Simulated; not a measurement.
# WB2, a composed functional: a self-consistent calculation at fixed positions

Program: an electronic-structure code (development build), plane waves with its own PAW datasets. The cell matches entry 1510851 of the Crystallography Open Database, at 0.974 times its volume per atom.

## Input

Lengths are in Å, energies in eV and positions fractional. Keys for the starting density, mixing and convergence are left out.

```yaml
crystal:
  lattice:
    - [2.99397803, 0.0, 0.0]
    - [-1.49698901, 2.59286428, 0.0]
    - [0.0, 0.0, 3.02371953]
  atoms:
    - { symbol: W, position: [0.0, 0.0, 0.0] }
    - { symbol: B, position: [0.3333, 0.6667, 0.5] }
    - { symbol: B, position: [0.6666, 0.3333, 0.5] }
kpoints:
  mp_grid: { grid: [7, 7, 6], shift: [0.0, 0.0, 0.5] }
magnetization:
  spin_polarized: false
scf:
  occupations: { method: fermi_dirac }
  lower_state_search: "off"
hamiltonian:
  pseudopotentials: { kind: paw }
  xc:
    exchange: { pbe: { weight: 1.0, kappa: 1.104, mu: 0.2509 } }
    correlation: pbesol
basis:
  ecutwfc: 420
```

## Result

- Free energy: -10768.8930 eV per cell, -3589.6310 eV per atom (its zero depends on the PAW datasets)
- Energy extrapolated to zero smearing: -10768.8755 eV per cell
- Valence electrons: 20
- k-points at the start of the run: 48
- Spin: not polarised

Electrons near each atom are the smooth valence density's integral over a sphere (radii in Å: W 1.40, B 1.15). The spheres may overlap, only waves up to 11 Å⁻¹ are summed, and the values aren't ionic charges.

| Atom | Electrons |
|---|---|
| W 1 | 13.29 |
| B 2 | 3.88 |
| B 3 | 3.88 |

Long-wave Fourier components of the smooth valence density, as its integral over the cell times exp(-iG·r), in electrons:

| h k l | d, Å | Re | Im |
|---|---|---|---|
| 0 0 1 | 3.024 | 4.56 | 0.00 |
| 0 1 0 | 2.593 | 5.00 | 0.00 |
| 1 0 0 | 2.593 | 5.00 | 0.00 |
| 1 -1 0 | 2.593 | 5.00 | 0.00 |
| 0 1 1 | 1.968 | 4.34 | 0.00 |
| 0 1 -1 | 1.968 | 4.34 | 0.00 |
| 1 0 1 | 1.968 | 4.34 | 0.00 |
| 1 0 -1 | 1.968 | 4.34 | 0.00 |
| 1 -1 1 | 1.968 | 4.34 | 0.00 |
| 1 -1 -1 | 1.968 | 4.34 | 0.00 |
| 0 0 2 | 1.512 | 2.01 | 0.00 |
| 1 1 0 | 1.497 | 1.90 | 0.00 |
| 1 -2 0 | 1.497 | 1.90 | 0.00 |
| 2 -1 0 | 1.497 | 1.90 | 0.00 |

This state isn't known to be the ground state.
